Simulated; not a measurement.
# Ga2Na2P4K4, r2SCAN: a self-consistent calculation at fixed positions

Program: an electronic-structure code (development build), plane waves with its own PAW datasets. The cell is strained, with displaced atoms. It was generated, and needn't be a real material.

## Input

Lengths are in Å, energies in eV and positions fractional. Keys for the starting density, mixing and convergence are left out.

```yaml
crystal:
  lattice:
    - [-0.044036, -0.163196, 6.489089]
    - [6.767802, 0.004984, -0.045495]
    - [3.411379, 7.345346, -3.452006]
  atoms:
    - { symbol: Ga, position: [0.72212, 0.514992, 0.959963] }
    - { symbol: Ga, position: [0.227691, 0.494901, 0.016007] }
    - { symbol: Na, position: [0.287643, 0.951391, 0.043867] }
    - { symbol: Na, position: [0.767141, 0.961384, 0.044336] }
    - { symbol: P, position: [0.576059, 0.642917, 0.135251] }
    - { symbol: P, position: [0.399179, 0.409342, 0.8004] }
    - { symbol: P, position: [0.913352, 0.836007, 0.840345] }
    - { symbol: P, position: [0.115249, 0.239735, 0.178264] }
    - { symbol: K, position: [0.81712, 0.328946, 0.685738] }
    - { symbol: K, position: [0.271126, 0.536632, 0.422746] }
    - { symbol: K, position: [0.65558, 0.02062, 0.357317] }
    - { symbol: K, position: [0.314901, 0.884127, 0.688761] }
kpoints:
  mp_grid: { grid: [3, 3, 3], shift: [0.5, 0.0, 0.0] }
magnetization:
  spin_polarized: false
scf:
  occupations: { method: fermi_dirac }
  lower_state_search: "off"
hamiltonian:
  pseudopotentials: { kind: paw }
  xc: r2scan
basis:
  ecutwfc: 500
```

## Result

- Free energy: -19768.8975 eV per cell, -1647.4081 eV per atom (its zero depends on the PAW datasets)
- Energy extrapolated to zero smearing: -19768.8974 eV per cell
- Valence electrons: 100
- k-points at the start of the run: 14
- Spin: not polarised

Electrons near each atom are the smooth valence density's integral over a sphere (radii in Å: Ga 1.40, Na 1.40, P 1.39, K 1.40). The spheres may overlap, only waves up to 11 Å⁻¹ are summed, and the values aren't ionic charges.

| Atom | Electrons |
|---|---|
| Ga 1 | 12.07 |
| Ga 2 | 12.23 |
| Na 3 | 8.47 |
| Na 4 | 8.40 |
| P 5 | 4.54 |
| P 6 | 4.51 |
| P 7 | 4.46 |
| P 8 | 4.62 |
| K 9 | 7.85 |
| K 10 | 7.88 |
| K 11 | 7.83 |
| K 12 | 7.90 |

Long-wave Fourier components of the smooth valence density, as the integral over the cell of the density times exp(-iG·r), in electrons:

| h k l | d, Å | Re | Im |
|---|---|---|---|
| 0 0 1 | 7.254 | 30.4 | 2.63 |
| 0 1 1 | 6.135 | -8.02 | 0.11 |
| 0 1 0 | 6.131 | -9.16 | 4.71 |
| 1 0 -1 | 6.033 | 4.77 | -0.34 |
| 1 0 0 | 5.810 | -6.83 | -2.27 |
| 1 -1 -1 | 4.713 | -3.87 | 0.22 |
| 1 1 0 | 4.650 | 3.85 | 0.94 |
| 1 -1 -2 | 4.021 | 4.32 | -0.35 |
| 1 1 -1 | 3.980 | -14.8 | -14.1 |
| 1 0 -2 | 3.974 | 6.41 | -0.50 |
| 0 1 2 | 3.937 | -12.4 | -1.47 |
| 0 1 -1 | 3.933 | -6.84 | 10.9 |
| 1 -1 0 | 3.886 | -5.67 | 10.6 |
| 1 1 1 | 3.853 | 7.07 | 4.25 |

This state isn't known to be the ground state.
